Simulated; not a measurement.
# O8Na6Sb2, a composed functional: a self-consistent calculation at fixed positions

Program: an electronic-structure code (development build), plane waves with its own PAW datasets. The cell is a known structure type with other elements put in, at an estimated volume, with no exact symmetry. It was generated, and needn't be a real material.

## Input

Lengths are in Å, energies in eV and positions fractional. Keys for the starting density, mixing and convergence are left out.

```yaml
crystal:
  lattice:
    - [5.68222127, -0.13017397, 0.01579896]
    - [-0.14814507, 6.59421966, 0.02298121]
    - [-1.75069389, 0.05823365, 5.12405988]
  atoms:
    - { symbol: O, position: [0.225786, 0.313878, 0.452197] }
    - { symbol: O, position: [0.758911, 0.352739, 0.999287] }
    - { symbol: O, position: [0.781055, 0.673499, 0.541171] }
    - { symbol: O, position: [0.221897, 0.644127, 0.980945] }
    - { symbol: Na, position: [0.489347, 0.401958, 0.265307] }
    - { symbol: Na, position: [0.491081, 0.575171, 0.744143] }
    - { symbol: Sb, position: [0.94586, 0.120685, 0.213553] }
    - { symbol: Sb, position: [0.039079, 0.867754, 0.742991] }
    - { symbol: O, position: [0.227112, 0.111222, 0.011184] }
    - { symbol: O, position: [0.783069, 0.115773, 0.542369] }
    - { symbol: O, position: [0.782284, 0.886029, 0.964763] }
    - { symbol: O, position: [0.191765, 0.900902, 0.491078] }
    - { symbol: Na, position: [0.511699, 0.885268, 0.24719] }
    - { symbol: Na, position: [0.513336, 0.150117, 0.787344] }
    - { symbol: Na, position: [0.016199, 0.621336, 0.257665] }
    - { symbol: Na, position: [0.007376, 0.388306, 0.733623] }
kpoints:
  mp_grid: { grid: [4, 3, 4], shift: [0.0, 0.5, 0.0] }
magnetization:
  spin_polarized: false
scf:
  occupations: { method: fermi_dirac }
  lower_state_search: "off"
hamiltonian:
  pseudopotentials: { kind: paw }
  xc: { exchange: pbe, correlation: lyp }
basis:
  ecutwfc: 420
```

## Result

- Free energy: -26434.8172 eV per cell, -1652.1761 eV per atom (its zero depends on the PAW datasets)
- Energy extrapolated to zero smearing: -26434.8170 eV per cell
- Valence electrons: 132
- k-points at the start of the run: 26
- Spin: not polarised

Electrons near each atom are the smooth valence density's integral over a sphere (radii in Å: O 0.95, Na 1.40, Sb 1.40). The spheres may overlap, only waves up to 11 Å⁻¹ are summed, and the values aren't ionic charges.

| Atom | Electrons |
|---|---|
| O 1 | 5.66 |
| O 2 | 5.69 |
| O 3 | 5.71 |
| O 4 | 5.69 |
| Na 5 | 8.50 |
| Na 6 | 8.45 |
| Sb 7 | 13.30 |
| Sb 8 | 13.77 |
| O 9 | 5.64 |
| O 10 | 5.61 |
| O 11 | 5.67 |
| O 12 | 5.79 |
| Na 13 | 8.55 |
| Na 14 | 8.84 |
| Na 15 | 8.63 |
| Na 16 | 8.68 |

Long-wave Fourier components of the smooth valence density, as the integral over the cell of the density times exp(-iG·r), in electrons:

| h k l | d, Å | Re | Im |
|---|---|---|---|
| 0 1 0 | 6.589 | 8.40 | -1.93 |
| 1 0 0 | 5.379 | 15.6 | 0.41 |
| 0 0 1 | 5.129 | 2.27 | 2.53 |
| 1 0 -1 | 4.501 | -2.05 | -0.22 |
| 1 -1 0 | 4.252 | 5.05 | -1.70 |
| 1 1 0 | 4.086 | 11.1 | 6.91 |
| 0 1 1 | 4.061 | -3.00 | -3.98 |
| 0 1 -1 | 4.033 | 6.74 | -0.83 |
| 1 -1 -1 | 3.788 | -16.3 | 1.02 |
| 1 1 -1 | 3.649 | 8.82 | -2.05 |
| 0 2 0 | 3.295 | 1.08 | 0.33 |
| 1 0 1 | 3.231 | -1.95 | 2.00 |
| 1 -1 1 | 2.924 | 3.16 | 1.71 |
| 1 1 1 | 2.878 | 0.57 | 3.03 |

This state isn't known to be the ground state.
